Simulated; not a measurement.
# Ge4Eu2, BLYP: a self-consistent calculation at fixed positions

Program: an electronic-structure code (development build), plane waves with its own PAW datasets. The cell is a known structure type with other elements put in, at an estimated volume. It was generated, and needn't be a real material.

## Input

Lengths are in Å, energies in eV and positions fractional. Keys for the starting density, mixing and convergence are left out.

```yaml
crystal:
  lattice:
    - [4.3986337, 0.0, 0.0]
    - [0.0, 3.96596554, 0.0]
    - [-1.86290618, 0.0, 8.06270026]
  atoms:
    - { symbol: Ge, position: [0.0491, 0.25, 0.614] }
    - { symbol: Ge, position: [0.9509, 0.75, 0.386] }
    - { symbol: Eu, position: [0.4108, 0.25, 0.2901] }
    - { symbol: Eu, position: [0.5892, 0.75, 0.7099] }
    - { symbol: Ge, position: [0.8006, 0.25, 0.0156] }
    - { symbol: Ge, position: [0.1994, 0.75, 0.9844] }
kpoints:
  mp_grid: { grid: [4, 5, 3], shift: [0.5, 0.0, 0.0] }
magnetization:
  spin_polarized: false
scf:
  occupations: { method: methfessel_paxton, width: 0.0293 }
  lower_state_search: "off"
hamiltonian:
  pseudopotentials: { kind: paw }
  xc: blyp
basis:
  ecutwfc: 420
```

## Result

- Free energy: -34785.0754 eV per cell, -5797.5126 eV per atom (its zero depends on the PAW datasets)
- Energy extrapolated to zero smearing: -34785.0755 eV per cell
- Valence electrons: 90
- k-points at the start of the run: 18
- Spin: not polarised

Electrons near each atom are the smooth valence density's integral over a sphere (radii in Å: Ge 1.40, Eu 1.40). The spheres may overlap, only waves up to 11 Å⁻¹ are summed, and the values aren't ionic charges.

| Atom | Electrons |
|---|---|
| Ge 1 | 12.92 |
| Ge 2 | 12.92 |
| Eu 3 | 14.78 |
| Eu 4 | 14.78 |
| Ge 5 | 12.82 |
| Ge 6 | 12.82 |

Long-wave Fourier components of the smooth valence density, as its integral over the cell times exp(-iG·r), in electrons:

| h k l | d, Å | Re | Im |
|---|---|---|---|
| 0 0 1 | 8.063 | -1.35 | 0.00 |
| 1 0 0 | 4.286 | 7.98 | 0.00 |
| 1 0 -1 | 4.196 | 1.90 | 0.00 |
| 0 0 2 | 4.031 | 3.98 | 0.00 |
| 0 1 1 | 3.559 | -9.43 | 0.00 |
| 0 1 -1 | 3.559 | 9.43 | 0.00 |
| 1 0 1 | 3.474 | -8.98 | 0.00 |
| 1 0 -2 | 3.335 | 21.5 | 0.00 |
| 1 1 0 | 2.911 | 2.40 | 0.00 |
| 1 -1 0 | 2.911 | -2.40 | 0.00 |
| 1 1 -1 | 2.882 | -1.73 | 0.00 |
| 1 -1 -1 | 2.882 | 1.73 | 0.00 |
| 0 1 2 | 2.827 | -13.5 | 0.00 |
| 0 1 -2 | 2.827 | 13.5 | 0.00 |

A later search on this cell and these settings reached a state 4.5 meV per atom lower, so the state above isn't the ground state.
